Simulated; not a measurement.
# Pb2Pd2O4, PBE: a self-consistent calculation at fixed positions

Program: an electronic-structure code (development build), plane waves with its own PAW datasets. The cell is disordered. It was generated, and needn't be a real material.

## Input

Lengths are in Å, energies in eV and positions fractional. Keys for the starting density, mixing and convergence are left out.

```yaml
crystal:
  lattice:
    - [5.410942, 1.472267, -0.377774]
    - [-2.353215, 4.169607, -0.127473]
    - [0.067622, 0.492599, 4.7514]
  atoms:
    - { symbol: Pb, position: [0.963749, 0.889835, 0.26678] }
    - { symbol: Pb, position: [0.656502, 0.681807, 0.773793] }
    - { symbol: Pd, position: [0.270283, 0.481701, 0.192424] }
    - { symbol: Pd, position: [0.981684, 0.306706, 0.695898] }
    - { symbol: O, position: [0.514349, 0.993891, 0.083404] }
    - { symbol: O, position: [0.285456, 0.788627, 0.576088] }
    - { symbol: O, position: [0.379337, 0.244214, 0.61442] }
    - { symbol: O, position: [0.612869, 0.080539, 0.455466] }
kpoints:
  mp_grid: { grid: [4, 4, 4], shift: [0.5, 0.0, 0.0] }
magnetization:
  spin_polarized: false
scf:
  occupations: { method: fermi_dirac }
  lower_state_search: "off"
hamiltonian:
  pseudopotentials: { kind: paw }
  xc: pbe
basis:
  ecutwfc: 420
```

## Result

- Free energy: -40015.0325 eV per cell, -5001.8791 eV per atom (its zero depends on the PAW datasets)
- Energy extrapolated to zero smearing: -40014.9379 eV per cell
- Valence electrons: 88
- k-points at the start of the run: 32
- Spin: not polarised

Electrons near each atom are the smooth valence density's integral over a sphere (radii in Å: Pb 1.40, Pd 1.40, O 0.95). The spheres may overlap, only waves up to 11 Å⁻¹ are summed, and the values aren't ionic charges.

| Atom | Electrons |
|---|---|
| Pb 1 | 11.97 |
| Pb 2 | 12.00 |
| Pd 3 | 17.02 |
| Pd 4 | 17.07 |
| O 5 | 5.33 |
| O 6 | 5.39 |
| O 7 | 5.35 |
| O 8 | 5.35 |

Long-wave Fourier components of the smooth valence density, as the integral over the cell of the density times exp(-iG·r), in electrons:

| h k l | d, Å | Re | Im |
|---|---|---|---|
| 1 0 0 | 5.451 | 3.43 | -6.98 |
| 0 0 1 | 4.769 | -8.34 | 1.91 |
| 0 1 0 | 4.640 | -4.85 | -2.07 |
| 1 -1 0 | 4.050 | 3.20 | 21.0 |
| 1 0 -1 | 3.613 | 9.71 | -1.37 |
| 1 0 1 | 3.567 | -17.0 | 1.03 |
| 0 1 1 | 3.415 | 2.94 | 0.73 |
| 0 1 -1 | 3.243 | -12.7 | 10.4 |
| 1 1 0 | 3.174 | -7.35 | 5.45 |
| 1 -1 -1 | 3.174 | 6.38 | 7.20 |
| 1 -1 1 | 3.007 | 4.29 | -0.47 |
| 2 0 0 | 2.726 | 4.57 | 3.06 |
| 1 1 1 | 2.677 | 27.0 | -5.76 |
| 2 -1 0 | 2.647 | 8.90 | 8.54 |

This state isn't known to be the ground state.
